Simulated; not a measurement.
# FeAlF5, r2SCAN: a self-consistent calculation at fixed positions

Program: an electronic-structure code (development build), plane waves with its own PAW datasets. The cell is strained, with displaced atoms. It was generated, and needn't be a real material.

## Input

Lengths are in Å, energies in eV and positions fractional. Keys for the starting density, mixing and convergence are left out.

```yaml
crystal:
  lattice:
    - [0.003486, 0.007643, 3.605535]
    - [3.775621, -3.117022, 1.799743]
    - [3.768985, 3.113249, -1.792464]
  atoms:
    - { symbol: Fe, position: [0.991872, 0.010191, 0.007938] }
    - { symbol: Al, position: [0.980679, 0.508449, 0.486084] }
    - { symbol: F, position: [0.991218, 0.732824, 0.745004] }
    - { symbol: F, position: [0.987694, 0.236991, 0.261954] }
    - { symbol: F, position: [0.488998, 0.509168, 0.480343] }
    - { symbol: F, position: [0.703301, 0.791176, 0.197444] }
    - { symbol: F, position: [0.304802, 0.210791, 0.793201] }
kpoints:
  mp_grid: { grid: [6, 4, 4], shift: [0.5, 0.5, 0.0] }
magnetization:
  spin_polarized: true
scf:
  occupations: { method: fermi_dirac }
hamiltonian:
  pseudopotentials: { kind: paw }
  xc: r2scan
basis:
  ecutwfc: 500
```

## Result

- Free energy: -9082.7747 eV per cell, -1297.5392 eV per atom (its zero depends on the PAW datasets)
- Energy extrapolated to zero smearing: -9082.7744 eV per cell
- Valence electrons: 54
- k-points at the start of the run: 48
- Spin: collinear
- Total spin moment of the cell: about 4.0 μB

Electrons near each atom are the smooth valence density's integral over a sphere (radii in Å: Fe 1.40, Al 1.40, F 0.96). The spheres may overlap, only waves up to 11 Å⁻¹ are summed, and the values aren't ionic charges. The spin moments are the program's own, from other spheres that don't overlap.

| Atom | Electrons | Spin moment, μB |
|---|---|---|
| Fe 1 | 15.37 | 3.27 |
| Al 2 | 4.30 | 0.00 |
| F 3 | 6.79 | 0.04 |
| F 4 | 6.82 | 0.07 |
| F 5 | 6.86 | 0.00 |
| F 6 | 6.81 | 0.04 |
| F 7 | 6.78 | 0.05 |

Long-wave Fourier components of the smooth valence density, as its integral over the cell times exp(-iG·r), in electrons:

| h k l | d, Å | Re | Im |
|---|---|---|---|
| 0 1 0 | 4.810 | 8.82 | -0.43 |
| 0 0 1 | 4.805 | 8.95 | -1.40 |
| 0 1 1 | 3.772 | 19.2 | -1.63 |
| 1 1 0 | 3.256 | 5.51 | 0.24 |
| 1 0 -1 | 3.251 | 4.72 | 1.40 |
| 1 0 0 | 3.127 | 14.0 | 1.09 |
| 0 1 -1 | 3.119 | 18.9 | 0.40 |
| 1 1 -1 | 3.116 | 14.7 | 3.26 |
| 1 1 1 | 2.409 | -7.64 | -2.59 |
| 1 -1 -1 | 2.406 | -7.00 | 1.86 |
| 0 2 0 | 2.405 | -3.16 | -3.55 |
| 1 2 0 | 2.405 | -5.82 | -2.92 |
| 0 0 2 | 2.402 | -2.85 | 0.14 |
| 1 0 -2 | 2.400 | -6.89 | 1.55 |

This state isn't known to be the ground state.
